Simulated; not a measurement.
# As5HgRh, PBE: a self-consistent calculation at fixed positions

Program: an electronic-structure code (development build), plane waves with its own PAW datasets. The cell is a crystal's, with a point defect. It was generated, and needn't be a real material.

## Input

Lengths are in Å, energies in eV and positions fractional. Keys for the starting density, mixing and convergence are left out.

```yaml
crystal:
  lattice:
    - [4.51208, -0.000562, 0.000325]
    - [-0.000562, 4.511276, 0.004028]
    - [0.000526, 0.006523, 7.310688]
  atoms:
    - { symbol: As, position: [0.485463, 0.551513, 0.992053] }
    - { symbol: Hg, position: [0.02274, 0.034454, 0.957588] }
    - { symbol: Rh, position: [0.964405, 0.99028, 0.52354] }
    - { symbol: As, position: [0.493456, 0.037267, 0.28713] }
    - { symbol: As, position: [0.998351, 0.483963, 0.278543] }
    - { symbol: As, position: [0.521732, 0.972624, 0.694682] }
    - { symbol: As, position: [0.007586, 0.489662, 0.7172] }
kpoints:
  mp_grid: { grid: [4, 4, 3], shift: [0.5, 0.0, 0.0] }
magnetization:
  spin_polarized: false
scf:
  occupations: { method: fermi_dirac }
  lower_state_search: "off"
hamiltonian:
  pseudopotentials: { kind: paw }
  xc: pbe
basis:
  ecutwfc: 420
```

## Result

- Free energy: -44495.1356 eV per cell, -6356.4479 eV per atom (its zero depends on the PAW datasets)
- Energy extrapolated to zero smearing: -44495.0783 eV per cell
- Valence electrons: 112
- k-points at the start of the run: 24
- Spin: not polarised

Electrons near each atom are the smooth valence density's integral over a sphere (radii in Å: As 1.40, Hg 1.40, Rh 1.40). The spheres may overlap, only waves up to 11 Å⁻¹ are summed, and the values aren't ionic charges.

| Atom | Electrons |
|---|---|
| As 1 | 13.66 |
| Hg 2 | 18.60 |
| Rh 3 | 16.22 |
| As 4 | 13.67 |
| As 5 | 13.65 |
| As 6 | 13.94 |
| As 7 | 13.84 |

Long-wave Fourier components of the smooth valence density, as its integral over the cell times exp(-iG·r), in electrons:

| h k l | d, Å | Re | Im |
|---|---|---|---|
| 0 0 1 | 7.311 | 2.80 | 7.28 |
| 1 0 0 | 4.512 | 17.1 | 0.37 |
| 0 1 0 | 4.511 | 17.2 | -1.48 |
| 0 1 1 | 3.842 | -15.7 | 5.03 |
| 1 0 1 | 3.840 | -8.42 | -0.70 |
| 1 0 -1 | 3.839 | -6.27 | -11.7 |
| 0 1 -1 | 3.836 | -7.14 | -4.81 |
| 0 0 2 | 3.655 | -4.02 | 2.13 |
| 1 -1 0 | 3.191 | -6.82 | 9.42 |
| 1 1 0 | 3.190 | -8.05 | -3.52 |
| 1 -1 -1 | 2.925 | 25.8 | -3.31 |
| 1 1 1 | 2.925 | 22.0 | -4.35 |
| 1 -1 1 | 2.923 | 13.3 | 7.92 |
| 1 1 -1 | 2.922 | 17.8 | -14.5 |

This state isn't known to be the ground state.
